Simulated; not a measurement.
# Lu2As2O8, r2SCAN with spin-orbit coupling: a self-consistent calculation at fixed positions

Program: an electronic-structure code (development build), plane waves with its own PAW datasets. The cell matches entry 9011135 of the Crystallography Open Database, at 1.002 times its volume per atom.

## Input

Lengths are in Å, energies in eV and positions fractional. Keys for the starting density, mixing and convergence are left out.

```yaml
crystal:
  lattice:
    - [-3.476637, 3.476637, 3.115415]
    - [3.476637, -3.476637, 3.115415]
    - [3.476637, 3.476637, -3.115415]
  atoms:
    - { symbol: Lu, position: [0.875, 0.125, 0.75] }
    - { symbol: Lu, position: [0.125, 0.875, 0.25] }
    - { symbol: As, position: [0.625, 0.375, 0.25] }
    - { symbol: As, position: [0.375, 0.625, 0.75] }
    - { symbol: O, position: [0.6322, 0.1989, 0.4333] }
    - { symbol: O, position: [0.1989, 0.2656, 0.5667] }
    - { symbol: O, position: [0.2656, 0.1989, 0.0667] }
    - { symbol: O, position: [0.1989, 0.6322, 0.9333] }
    - { symbol: O, position: [0.3678, 0.8011, 0.5667] }
    - { symbol: O, position: [0.8011, 0.3678, 0.0667] }
    - { symbol: O, position: [0.7344, 0.8011, 0.9333] }
    - { symbol: O, position: [0.8011, 0.7344, 0.4333] }
kpoints:
  mp_grid: { grid: [4, 4, 4], shift: [0.0, 0.0, 0.0] }
magnetization:
  noncollinear: true
  spin_orbit: true
scf:
  occupations: { method: cold, width: 0.0139 }
hamiltonian:
  pseudopotentials: { kind: paw_fr }
  xc: r2scan
basis:
  ecutwfc: 500
```

## Result

- Free energy: -43719.4993 eV per cell, -3643.2916 eV per atom (its zero depends on the PAW datasets)
- Energy extrapolated to zero smearing: -43719.4993 eV per cell
- Valence electrons: 128
- k-points at the start of the run: 13
- Spin: spinor wavefunctions, with every site's spin moment under 0.01 μB

Electrons near each atom are the smooth valence density's integral over a sphere (radii in Å: Lu 1.40, As 1.40, O 0.95). The spheres may overlap, only waves up to 11 Å⁻¹ are summed, and the values aren't ionic charges.

| Atom | Electrons |
|---|---|
| Lu 1 | 22.93 |
| Lu 2 | 22.93 |
| As 3 | 16.94 |
| As 4 | 16.94 |
| O 5 | 5.86 |
| O 6 | 5.86 |
| O 7 | 5.86 |
| O 8 | 5.86 |
| O 9 | 5.86 |
| O 10 | 5.86 |
| O 11 | 5.86 |
| O 12 | 5.86 |

Long-wave Fourier components of the smooth valence density, as its integral over the cell times exp(-iG·r), in electrons:

| h k l | d, Å | Re | Im |
|---|---|---|---|
| 1 0 0 | 4.640 | 10.7 | 0.00 |
| 0 1 0 | 4.640 | 10.7 | 0.00 |
| 0 1 -1 | 4.640 | -10.7 | 0.00 |
| 1 0 -1 | 4.640 | 10.7 | 0.00 |
| 1 -1 1 | 3.477 | -64.6 | 0.00 |
| 1 -1 -1 | 3.477 | 64.6 | 0.00 |
| 0 1 1 | 2.782 | -0.17 | 0.00 |
| 0 1 -2 | 2.782 | 0.17 | 0.00 |
| 1 0 1 | 2.782 | 0.17 | 0.00 |
| 1 0 -2 | 2.782 | 0.17 | 0.00 |
| 2 -1 0 | 2.782 | 0.17 | 0.00 |
| 1 -2 0 | 2.782 | 0.17 | 0.00 |
| 1 -2 1 | 2.782 | 0.17 | 0.00 |
| 2 -1 -1 | 2.782 | -0.17 | 0.00 |

This state isn't known to be the ground state.
